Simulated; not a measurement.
# Li4S4O12F4Sc, r2SCAN: a self-consistent calculation at fixed positions

Program: an electronic-structure code (development build), plane waves with its own PAW datasets. The cell is a crystal's, with a point defect. It was generated, and needn't be a real material.

## Input

Lengths are in Å, energies in eV and positions fractional. Keys for the starting density, mixing and convergence are left out.

```yaml
crystal:
  lattice:
    - [4.344608, 3.760339, -0.029544]
    - [4.384871, -3.805463, 0.112197]
    - [-0.096396, 0.185269, -10.265753]
  atoms:
    - { symbol: Li, position: [0.186332, 0.805762, 0.996971] }
    - { symbol: Li, position: [0.194475, 0.797832, 0.500373] }
    - { symbol: Li, position: [0.800853, 0.183104, 0.000113] }
    - { symbol: Li, position: [0.804596, 0.188323, 0.501936] }
    - { symbol: S, position: [0.277906, 0.285036, 0.357453] }
    - { symbol: S, position: [0.300022, 0.286545, 0.871427] }
    - { symbol: S, position: [0.72087, 0.708034, 0.147865] }
    - { symbol: S, position: [0.721145, 0.710671, 0.636334] }
    - { symbol: O, position: [0.545957, 0.206445, 0.387249] }
    - { symbol: O, position: [0.518011, 0.211424, 0.891055] }
    - { symbol: O, position: [0.788265, 0.460334, 0.111627] }
    - { symbol: O, position: [0.793654, 0.465072, 0.60762] }
    - { symbol: O, position: [0.468468, 0.791064, 0.101417] }
    - { symbol: O, position: [0.456666, 0.793679, 0.611152] }
    - { symbol: O, position: [0.20343, 0.53048, 0.386045] }
    - { symbol: O, position: [0.221052, 0.529177, 0.875658] }
    - { symbol: F, position: [0.261611, 0.284139, 0.211413] }
    - { symbol: F, position: [0.278893, 0.260634, 0.718464] }
    - { symbol: F, position: [0.729237, 0.728099, 0.297054] }
    - { symbol: F, position: [0.729063, 0.710638, 0.789816] }
    - { symbol: O, position: [0.132786, 0.126439, 0.418014] }
    - { symbol: O, position: [0.125531, 0.139534, 0.911031] }
    - { symbol: O, position: [0.87654, 0.87109, 0.082288] }
    - { symbol: O, position: [0.856368, 0.866766, 0.593535] }
    - { symbol: Sc, position: [0.09624, 0.99351, 0.724174] }
kpoints:
  mp_grid: { grid: [3, 3, 2], shift: [0.0, 0.5, 0.5] }
magnetization:
  spin_polarized: false
scf:
  occupations: { method: methfessel_paxton, width: 0.1992 }
  lower_state_search: "off"
hamiltonian:
  pseudopotentials: { kind: paw }
  xc: r2scan
total_charge: -1
basis:
  ecutwfc: 500
```

## Result

- Free energy: -16631.9878 eV per cell, -665.2795 eV per atom (its zero depends on the PAW datasets)
- Energy extrapolated to zero smearing: -16631.9833 eV per cell
- Valence electrons: 148
- k-points at the start of the run: 9
- Spin: not polarised

Electrons near each atom are the smooth valence density's integral over a sphere (radii in Å: Li 1.40, S 1.32, O 0.95, F 0.96, Sc 1.40). The spheres may overlap, only waves up to 11 Å⁻¹ are summed, and the values aren't ionic charges.

| Atom | Electrons |
|---|---|
| Li 1 | 3.32 |
| Li 2 | 3.44 |
| Li 3 | 3.29 |
| Li 4 | 3.43 |
| S 5 | 9.83 |
| S 6 | 11.33 |
| S 7 | 9.33 |
| S 8 | 10.28 |
| O 9 | 5.82 |
| O 10 | 6.27 |
| O 11 | 5.96 |
| O 12 | 5.99 |
| O 13 | 5.86 |
| O 14 | 5.88 |
| O 15 | 6.01 |
| O 16 | 6.06 |
| F 17 | 6.90 |
| F 18 | 6.93 |
| F 19 | 6.87 |
| F 20 | 6.84 |
| O 21 | 5.95 |
| O 22 | 6.04 |
| O 23 | 5.87 |
| O 24 | 6.20 |
| Sc 25 | 10.11 |

Long-wave Fourier components of the smooth valence density, as its integral over the cell times exp(-iG·r), in electrons:

| h k l | d, Å | Re | Im |
|---|---|---|---|
| 0 0 1 | 10.259 | -1.54 | 10.8 |
| 0 1 0 | 5.744 | 3.11 | -0.23 |
| 1 0 0 | 5.687 | 2.54 | -5.12 |
| 0 0 2 | 5.130 | -6.69 | -1.34 |
| 0 1 -1 | 5.099 | -0.99 | -9.99 |
| 1 0 1 | 5.007 | 3.92 | 5.43 |
| 1 0 -1 | 4.942 | -7.36 | -6.27 |
| 0 1 1 | 4.928 | -2.13 | 7.80 |
| 1 1 0 | 4.364 | -24.1 | -4.59 |
| 1 1 -1 | 4.043 | -5.28 | -4.91 |
| 1 1 1 | 3.989 | 4.14 | 8.00 |
| 0 1 -2 | 3.904 | -24.9 | 3.25 |
| 1 0 2 | 3.839 | 30.8 | 2.17 |
| 1 -1 0 | 3.781 | 37.5 | -4.94 |

This state isn't known to be the ground state.
